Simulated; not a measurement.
# Ca2Tb2F12P, PBE: a self-consistent calculation at fixed positions

Program: an electronic-structure code (development build), plane waves with its own PAW datasets. The cell is a crystal's, with a point defect. It was generated, and needn't be a real material.

## Input

Lengths are in Å, energies in eV and positions fractional. Keys for the starting density, mixing and convergence are left out.

```yaml
crystal:
  lattice:
    - [5.406608, 0.057068, -0.035944]
    - [0.057068, 5.472509, -0.025771]
    - [-0.052593, -0.037708, 8.182647]
  atoms:
    - { symbol: Ca, position: [0.984221, 0.978745, 0.480092] }
    - { symbol: Ca, position: [0.022744, 0.977755, 0.9916] }
    - { symbol: Tb, position: [0.495161, 0.516931, 0.765848] }
    - { symbol: Tb, position: [0.491668, 0.538295, 0.249905] }
    - { symbol: F, position: [0.233198, 0.233612, 0.308923] }
    - { symbol: F, position: [0.736246, 0.221131, 0.816775] }
    - { symbol: F, position: [0.793798, 0.739331, 0.330701] }
    - { symbol: F, position: [0.272936, 0.789067, 0.815398] }
    - { symbol: F, position: [0.785628, 0.755854, 0.690118] }
    - { symbol: F, position: [0.27776, 0.811087, 0.166284] }
    - { symbol: F, position: [0.188454, 0.264252, 0.678306] }
    - { symbol: F, position: [0.729975, 0.236511, 0.18356] }
    - { symbol: F, position: [0.377678, 0.69085, 0.50602] }
    - { symbol: F, position: [0.333662, 0.349275, 0.973063] }
    - { symbol: F, position: [0.647094, 0.353993, 0.482224] }
    - { symbol: F, position: [0.627441, 0.690747, 0.993666] }
    - { symbol: P, position: [0.514667, 0.995811, 0.446962] }
kpoints:
  mp_grid: { grid: [4, 4, 3], shift: [0.5, 0.5, 0.0] }
magnetization:
  spin_polarized: false
scf:
  occupations: { method: fermi_dirac }
  lower_state_search: "off"
hamiltonian:
  pseudopotentials: { kind: paw }
  xc: pbe
basis:
  ecutwfc: 420
```

## Result

- Free energy: -33983.8190 eV per cell, -1999.0482 eV per atom (its zero depends on the PAW datasets)
- Energy extrapolated to zero smearing: -33982.9379 eV per cell
- Valence electrons: 147
- k-points at the start of the run: 24
- Spin: not polarised

Electrons near each atom are the smooth valence density's integral over a sphere (radii in Å: Ca 1.40, Tb 1.40, F 0.96, P 1.39). The spheres may overlap, only waves up to 11 Å⁻¹ are summed, and the values aren't ionic charges.

| Atom | Electrons |
|---|---|
| Ca 1 | 8.60 |
| Ca 2 | 8.36 |
| Tb 3 | 17.22 |
| Tb 4 | 17.16 |
| F 5 | 6.68 |
| F 6 | 6.70 |
| F 7 | 6.77 |
| F 8 | 6.79 |
| F 9 | 6.70 |
| F 10 | 6.78 |
| F 11 | 6.66 |
| F 12 | 6.69 |
| F 13 | 6.73 |
| F 14 | 6.71 |
| F 15 | 6.69 |
| F 16 | 6.72 |
| P 17 | 4.25 |

Long-wave Fourier components of the smooth valence density, as its integral over the cell times exp(-iG·r), in electrons:

| h k l | d, Å | Re | Im |
|---|---|---|---|
| 0 0 1 | 8.182 | -1.60 | -0.48 |
| 0 1 0 | 5.471 | -18.7 | 8.58 |
| 1 0 0 | 5.405 | -32.7 | -1.30 |
| 0 1 -1 | 4.567 | -2.22 | 2.78 |
| 1 0 -1 | 4.537 | -2.96 | -6.30 |
| 0 1 1 | 4.529 | -0.77 | -2.68 |
| 1 0 1 | 4.483 | -1.58 | -2.68 |
| 0 0 2 | 4.091 | -19.8 | 9.75 |
| 1 1 0 | 3.886 | 43.1 | -7.36 |
| 1 -1 0 | 3.806 | 43.5 | 4.77 |
| 1 1 -1 | 3.532 | 9.14 | -0.46 |
| 1 1 1 | 3.489 | 3.56 | -0.65 |
| 1 -1 -1 | 3.454 | 1.89 | -0.32 |
| 1 -1 1 | 3.447 | -4.65 | 2.20 |

This state isn't known to be the ground state.
